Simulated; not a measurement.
# KAs4O6Br, PBE with spin-orbit coupling: a self-consistent calculation at fixed positions

Program: an electronic-structure code (development build), plane waves with its own PAW datasets. The cell is strained, with displaced atoms. It was generated, and needn't be a real material.

## Input

Lengths are in Å, energies in eV and positions fractional. Keys for the starting density, mixing and convergence are left out.

```yaml
crystal:
  lattice:
    - [5.169131, 0.070882, -0.022513]
    - [-2.52318, 4.373434, 0.069198]
    - [-0.038349, 0.113969, 8.594063]
  atoms:
    - { symbol: K, position: [0.008739, 0.995199, 0.499979] }
    - { symbol: As, position: [0.342087, 0.677208, 0.210566] }
    - { symbol: As, position: [0.678009, 0.34817, 0.211379] }
    - { symbol: As, position: [0.301487, 0.650806, 0.790761] }
    - { symbol: As, position: [0.651103, 0.30273, 0.796675] }
    - { symbol: O, position: [0.512617, 0.015807, 0.321609] }
    - { symbol: O, position: [0.480591, 0.460226, 0.324616] }
    - { symbol: O, position: [0.965197, 0.517915, 0.317364] }
    - { symbol: O, position: [0.003047, 0.488888, 0.678137] }
    - { symbol: O, position: [0.487178, 0.514377, 0.681276] }
    - { symbol: O, position: [0.488678, 0.008625, 0.68278] }
    - { symbol: Br, position: [0.024153, 0.002531, 0.981219] }
kpoints:
  mp_grid: { grid: [4, 4, 2], shift: [0.5, 0.0, 0.5] }
magnetization:
  noncollinear: true
  spin_orbit: true
scf:
  occupations: { method: fermi_dirac }
hamiltonian:
  pseudopotentials: { kind: paw_fr }
  xc: pbe
basis:
  ecutwfc: 420
```

## Result

- Free energy: -27149.4056 eV per cell, -2262.4505 eV per atom (its zero depends on the PAW datasets)
- Energy extrapolated to zero smearing: -27149.4056 eV per cell
- Valence electrons: 112
- k-points at the start of the run: 16
- Spin: spinor wavefunctions, with every site's spin moment under 0.01 μB

Electrons near each atom are the smooth valence density's integral over a sphere (radii in Å: K 1.40, As 1.40, O 0.95, Br 1.40). The spheres may overlap, only waves up to 11 Å⁻¹ are summed, and the values aren't ionic charges.

| Atom | Electrons |
|---|---|
| K 1 | 7.82 |
| As 2 | 14.75 |
| As 3 | 16.38 |
| As 4 | 15.78 |
| As 5 | 15.20 |
| O 6 | 5.86 |
| O 7 | 5.85 |
| O 8 | 5.93 |
| O 9 | 5.87 |
| O 10 | 5.80 |
| O 11 | 5.92 |
| Br 12 | 6.06 |

Long-wave Fourier components of the smooth valence density, as its integral over the cell times exp(-iG·r), in electrons:

| h k l | d, Å | Re | Im |
|---|---|---|---|
| 0 0 1 | 8.591 | -2.32 | 0.68 |
| 1 0 0 | 4.513 | -22.1 | -1.92 |
| 0 1 0 | 4.406 | -22.3 | -1.95 |
| 1 -1 0 | 4.405 | -24.9 | -3.28 |
| 0 0 2 | 4.296 | -49.5 | 2.49 |
| 1 0 1 | 4.004 | 0.77 | 1.18 |
| 1 0 -1 | 3.986 | -7.30 | -1.63 |
| 0 1 1 | 3.964 | -2.05 | 1.55 |
| 1 -1 -1 | 3.954 | -1.37 | 1.77 |
| 1 -1 1 | 3.886 | -7.48 | -1.13 |
| 0 1 -1 | 3.879 | -4.62 | -1.78 |
| 1 0 2 | 3.120 | 29.6 | 0.15 |
| 0 1 2 | 3.118 | 33.1 | 2.02 |
| 1 -1 -2 | 3.108 | 30.0 | 0.44 |

This state isn't known to be the ground state.
